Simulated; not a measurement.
# In4Al4H6, PBE: a self-consistent calculation at fixed positions

Program: an electronic-structure code (development build), plane waves with its own PAW datasets. The cell is a crystal's, with a point defect. It was generated, and needn't be a real material.

## Input

Lengths are in Å, energies in eV and positions fractional. Keys for the starting density, mixing and convergence are left out.

```yaml
crystal:
  lattice:
    - [-0.00434, 3.261279, 0.019871]
    - [7.532832, -1.640555, -0.014126]
    - [-2.604385, 1.585617, -7.950416]
  atoms:
    - { symbol: In, position: [0.5396, 0.988796, 0.833562] }
    - { symbol: In, position: [0.428875, 0.013539, 0.170294] }
    - { symbol: Al, position: [0.087229, 0.595623, 0.479458] }
    - { symbol: Al, position: [0.899107, 0.394586, 0.530538] }
    - { symbol: H, position: [0.46855, 0.631297, 0.693832] }
    - { symbol: H, position: [0.561577, 0.397966, 0.318208] }
    - { symbol: H, position: [0.169232, 0.94405, 0.604092] }
    - { symbol: H, position: [0.837985, 0.054544, 0.376379] }
    - { symbol: H, position: [0.228656, 0.695167, 0.203908] }
    - { symbol: H, position: [0.727074, 0.308681, 0.813903] }
    - { symbol: In, position: [0.863369, 0.676809, 0.943222] }
    - { symbol: Al, position: [0.141214, 0.334108, 0.040975] }
    - { symbol: Al, position: [0.636975, 0.725833, 0.402899] }
    - { symbol: In, position: [0.323194, 0.286005, 0.591131] }
kpoints:
  mp_grid: { grid: [6, 3, 3], shift: [0.0, 0.0, 0.0] }
magnetization:
  spin_polarized: false
scf:
  occupations: { method: fermi_dirac }
  lower_state_search: "off"
hamiltonian:
  pseudopotentials: { kind: paw }
  xc: pbe
basis:
  ecutwfc: 420
```

## Result

- Free energy: -24612.9323 eV per cell, -1758.0666 eV per atom (its zero depends on the PAW datasets)
- Energy extrapolated to zero smearing: -24612.8674 eV per cell
- Valence electrons: 70
- k-points at the start of the run: 28
- Spin: not polarised

Electrons near each atom are the smooth valence density's integral over a sphere (radii in Å: In 1.40, Al 1.40, H 0.66). The spheres may overlap, only waves up to 11 Å⁻¹ are summed, and the values aren't ionic charges.

| Atom | Electrons |
|---|---|
| In 1 | 11.44 |
| In 2 | 11.44 |
| Al 3 | 3.08 |
| Al 4 | 4.13 |
| H 5 | 0.54 |
| H 6 | 0.54 |
| H 7 | 0.55 |
| H 8 | 0.56 |
| H 9 | 0.55 |
| H 10 | 0.55 |
| In 11 | 11.39 |
| Al 12 | 1.68 |
| Al 13 | 2.32 |
| In 14 | 12.11 |

Long-wave Fourier components of the smooth valence density, as its integral over the cell times exp(-iG·r), in electrons:

| h k l | d, Å | Re | Im |
|---|---|---|---|
| 0 0 1 | 7.961 | 6.81 | 8.49 |
| 0 1 0 | 7.159 | 9.88 | -0.74 |
| 0 1 -1 | 6.402 | 8.06 | 18.0 |
| 0 1 1 | 4.654 | 10.3 | 11.5 |
| 0 1 -2 | 4.054 | 0.13 | 2.54 |
| 0 0 2 | 3.981 | 2.95 | -1.49 |
| 0 2 -1 | 3.725 | 11.1 | -3.10 |
| 0 2 0 | 3.580 | 3.65 | -2.88 |
| 0 2 -2 | 3.201 | -19.4 | -5.86 |
| 1 0 0 | 3.163 | -12.7 | -2.39 |
| 1 -1 1 | 3.157 | -11.9 | -1.32 |
| 0 1 2 | 3.095 | -22.9 | 1.34 |
| 1 -1 0 | 3.088 | -4.51 | -9.85 |
| 1 0 1 | 3.067 | -3.01 | 9.34 |

This state isn't known to be the ground state.
